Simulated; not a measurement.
# ReNaS2, LDA: a self-consistent calculation at fixed positions

Program: an electronic-structure code (development build), plane waves with its own PAW datasets. The cell is a known structure type with other elements put in, at an estimated volume. It was generated, and needn't be a real material.

## Input

Lengths are in Å, energies in eV and positions fractional. Keys for the starting density, mixing and convergence are left out.

```yaml
crystal:
  lattice:
    - [1.740355, 3.014381, 0.0]
    - [-1.740355, 3.014381, 0.0]
    - [-1.740355, 1.00479, 6.883157]
  atoms:
    - { symbol: Re, position: [0.0, 0.0, 0.0] }
    - { symbol: Na, position: [0.5, 0.0, 0.5] }
    - { symbol: S, position: [0.274, 0.452, 0.822] }
    - { symbol: S, position: [0.726, 0.548, 0.178] }
kpoints:
  mp_grid: { grid: [6, 6, 3], shift: [0.0, 0.0, 0.5] }
magnetization:
  spin_polarized: false
scf:
  occupations: { method: fermi_dirac }
  lower_state_search: "off"
hamiltonian:
  pseudopotentials: { kind: paw }
  xc: lda
basis:
  ecutwfc: 420
```

## Result

- Free energy: -13814.9598 eV per cell, -3453.7400 eV per atom (its zero depends on the PAW datasets)
- Energy extrapolated to zero smearing: -13814.8884 eV per cell
- Valence electrons: 36
- k-points at the start of the run: 34
- Spin: not polarised

Electrons near each atom are the smooth valence density's integral over a sphere (radii in Å: Re 1.40, Na 1.40, S 1.32). The spheres may overlap, only waves up to 11 Å⁻¹ are summed, and the values aren't ionic charges.

| Atom | Electrons |
|---|---|
| Re 1 | 14.07 |
| Na 2 | 8.26 |
| S 3 | 5.68 |
| S 4 | 5.68 |

Long-wave Fourier components of the smooth valence density, as its integral over the cell times exp(-iG·r), in electrons:

| h k l | d, Å | Re | Im |
|---|---|---|---|
| 0 0 1 | 6.883 | 9.47 | 0.00 |
| 0 0 2 | 3.442 | 12.3 | 0.00 |
| 1 0 0 | 2.983 | 0.84 | 0.00 |
| 0 1 1 | 2.983 | 0.83 | 0.00 |
| 1 1 0 | 2.983 | 0.84 | 0.00 |
| 0 1 0 | 2.894 | 9.76 | 0.00 |
| 1 0 -1 | 2.894 | 9.76 | 0.00 |
| 1 1 1 | 2.894 | 9.76 | 0.00 |
| 1 0 1 | 2.603 | 16.5 | 0.00 |
| 0 1 2 | 2.603 | 16.5 | 0.00 |
| 1 1 -1 | 2.603 | 16.5 | 0.00 |
| 0 1 -1 | 2.435 | -1.94 | 0.00 |
| 1 0 -2 | 2.435 | -1.94 | 0.00 |
| 1 1 2 | 2.435 | -1.94 | 0.00 |

This state isn't known to be the ground state.
